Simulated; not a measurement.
# S2O4, PBE: a self-consistent calculation at fixed positions

Program: an electronic-structure code (development build), plane waves with its own PAW datasets. The cell is strained, with displaced atoms. It was generated, and needn't be a real material.

## Input

Lengths are in Å, energies in eV and positions fractional. Keys for the starting density, mixing and convergence are left out.

```yaml
crystal:
  lattice:
    - [-5.757823, -0.061295, 0.107408]
    - [-0.084314, -3.006139, 3.015818]
    - [-0.024332, 2.896375, 2.90963]
  atoms:
    - { symbol: S, position: [0.998735, 0.997265, 0.998264] }
    - { symbol: S, position: [0.499534, 0.49551, 0.500246] }
    - { symbol: O, position: [0.854496, 0.968984, 0.266053] }
    - { symbol: O, position: [0.139615, 0.265702, 0.972107] }
    - { symbol: O, position: [0.639344, 0.474551, 0.775171] }
    - { symbol: O, position: [0.363336, 0.770402, 0.461955] }
kpoints:
  mp_grid: { grid: [3, 4, 5], shift: [0.0, 0.0, 0.0] }
magnetization:
  spin_polarized: false
scf:
  occupations: { method: fermi_dirac }
  lower_state_search: "off"
hamiltonian:
  pseudopotentials: { kind: paw }
  xc: pbe
basis:
  ecutwfc: 420
```

## Result

- Free energy: -4069.4898 eV per cell, -678.2483 eV per atom (its zero depends on the PAW datasets)
- Energy extrapolated to zero smearing: -4069.4898 eV per cell
- Valence electrons: 36
- k-points at the start of the run: 31
- Spin: not polarised

Electrons near each atom are the smooth valence density's integral over a sphere (radii in Å: S 1.32, O 0.95). The spheres may overlap, only waves up to 11 Å⁻¹ are summed, and the values aren't ionic charges.

| Atom | Electrons |
|---|---|
| S 1 | 8.18 |
| S 2 | 8.31 |
| O 3 | 5.98 |
| O 4 | 5.89 |
| O 5 | 5.96 |
| O 6 | 5.96 |

Long-wave Fourier components of the smooth valence density, as its integral over the cell times exp(-iG·r), in electrons:

| h k l | d, Å | Re | Im |
|---|---|---|---|
| 1 0 0 | 5.754 | -0.25 | 0.20 |
| 0 1 0 | 4.255 | 0.13 | 0.11 |
| 0 0 1 | 4.105 | 0.36 | -0.30 |
| 1 1 0 | 3.490 | 10.9 | -4.83 |
| 1 0 1 | 3.360 | 10.7 | -4.30 |
| 1 -1 0 | 3.357 | 10.9 | 4.78 |
| 1 0 -1 | 3.324 | 10.8 | 4.53 |
| 0 1 1 | 2.960 | 5.73 | -17.1 |
| 0 1 -1 | 2.949 | -0.72 | 0.14 |
| 2 0 0 | 2.877 | 1.24 | 0.00 |
| 1 1 1 | 2.672 | 0.30 | -0.07 |
| 1 1 -1 | 2.646 | -11.7 | -0.14 |
| 1 -1 1 | 2.604 | 12.2 | 0.21 |
| 1 -1 -1 | 2.594 | -0.05 | -0.46 |

This state isn't known to be the ground state.
